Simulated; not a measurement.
# Ba2Si11, r2SCAN: a self-consistent calculation at fixed positions

Program: an electronic-structure code (development build), plane waves with its own PAW datasets. The cell is a crystal's, with a point defect. It was generated, and needn't be a real material.

## Input

Lengths are in Å, energies in eV and positions fractional. Keys for the starting density, mixing and convergence are left out.

```yaml
crystal:
  lattice:
    - [4.505132, -0.005577, 0.006131]
    - [2.259021, -5.223365, -0.009121]
    - [-0.016377, -0.028123, -12.018164]
  atoms:
    - { symbol: Ba, position: [0.291171, 0.437567, 0.751695] }
    - { symbol: Ba, position: [0.73391, 0.543251, 0.255329] }
    - { symbol: Si, position: [0.246185, 0.511794, 0.463765] }
    - { symbol: Si, position: [0.772297, 0.503084, 0.965771] }
    - { symbol: Si, position: [0.737452, 0.482694, 0.536552] }
    - { symbol: Si, position: [0.227195, 0.537325, 0.036143] }
    - { symbol: Si, position: [0.553324, 0.916795, 0.643715] }
    - { symbol: Si, position: [0.438514, 0.104416, 0.14971] }
    - { symbol: Si, position: [0.423845, 0.12845, 0.350516] }
    - { symbol: Si, position: [0.565144, 0.874571, 0.854685] }
    - { symbol: Si, position: [0.954531, 0.047554, 0.898931] }
    - { symbol: Si, position: [0.971595, 0.07329, 0.592528] }
    - { symbol: Si, position: [0.022522, 0.942072, 0.10475] }
kpoints:
  mp_grid: { grid: [4, 4, 2], shift: [0.0, 0.5, 0.5] }
magnetization:
  spin_polarized: false
scf:
  occupations: { method: fermi_dirac }
  lower_state_search: "off"
hamiltonian:
  pseudopotentials: { kind: paw }
  xc: r2scan
basis:
  ecutwfc: 500
```

## Result

- Free energy: -18956.8644 eV per cell, -1458.2203 eV per atom (its zero depends on the PAW datasets)
- Energy extrapolated to zero smearing: -18956.7507 eV per cell
- Valence electrons: 64
- k-points at the start of the run: 16
- Spin: not polarised

Electrons near each atom are the smooth valence density's integral over a sphere (radii in Å: Ba 1.40, Si 1.40). The spheres may overlap, only waves up to 11 Å⁻¹ are summed, and the values aren't ionic charges.

| Atom | Electrons |
|---|---|
| Ba 1 | 7.44 |
| Ba 2 | 7.43 |
| Si 3 | 3.30 |
| Si 4 | 3.49 |
| Si 5 | 3.50 |
| Si 6 | 3.51 |
| Si 7 | 3.31 |
| Si 8 | 3.36 |
| Si 9 | 3.16 |
| Si 10 | 3.44 |
| Si 11 | 3.31 |
| Si 12 | 3.32 |
| Si 13 | 3.45 |

Long-wave Fourier components of the smooth valence density, as its integral over the cell times exp(-iG·r), in electrons:

| h k l | d, Å | Re | Im |
|---|---|---|---|
| 0 0 1 | 12.018 | 2.53 | 1.76 |
| 0 0 2 | 6.009 | -4.48 | -2.05 |
| 0 1 0 | 5.221 | -7.54 | -1.54 |
| 0 1 1 | 4.796 | 2.78 | 3.60 |
| 0 1 -1 | 4.780 | 0.94 | 0.56 |
| 1 1 0 | 4.140 | -3.16 | 0.01 |
| 1 0 0 | 4.133 | -2.99 | 0.59 |
| 0 0 3 | 4.006 | -0.61 | 2.14 |
| 0 1 2 | 3.950 | 2.98 | -1.47 |
| 0 1 -2 | 3.932 | 2.71 | 3.25 |
| 1 1 -1 | 3.915 | 6.91 | -0.51 |
| 1 1 1 | 3.914 | -5.10 | 1.87 |
| 1 0 -1 | 3.913 | -3.16 | -0.19 |
| 1 0 1 | 3.903 | 7.16 | -0.04 |

This state isn't known to be the ground state.
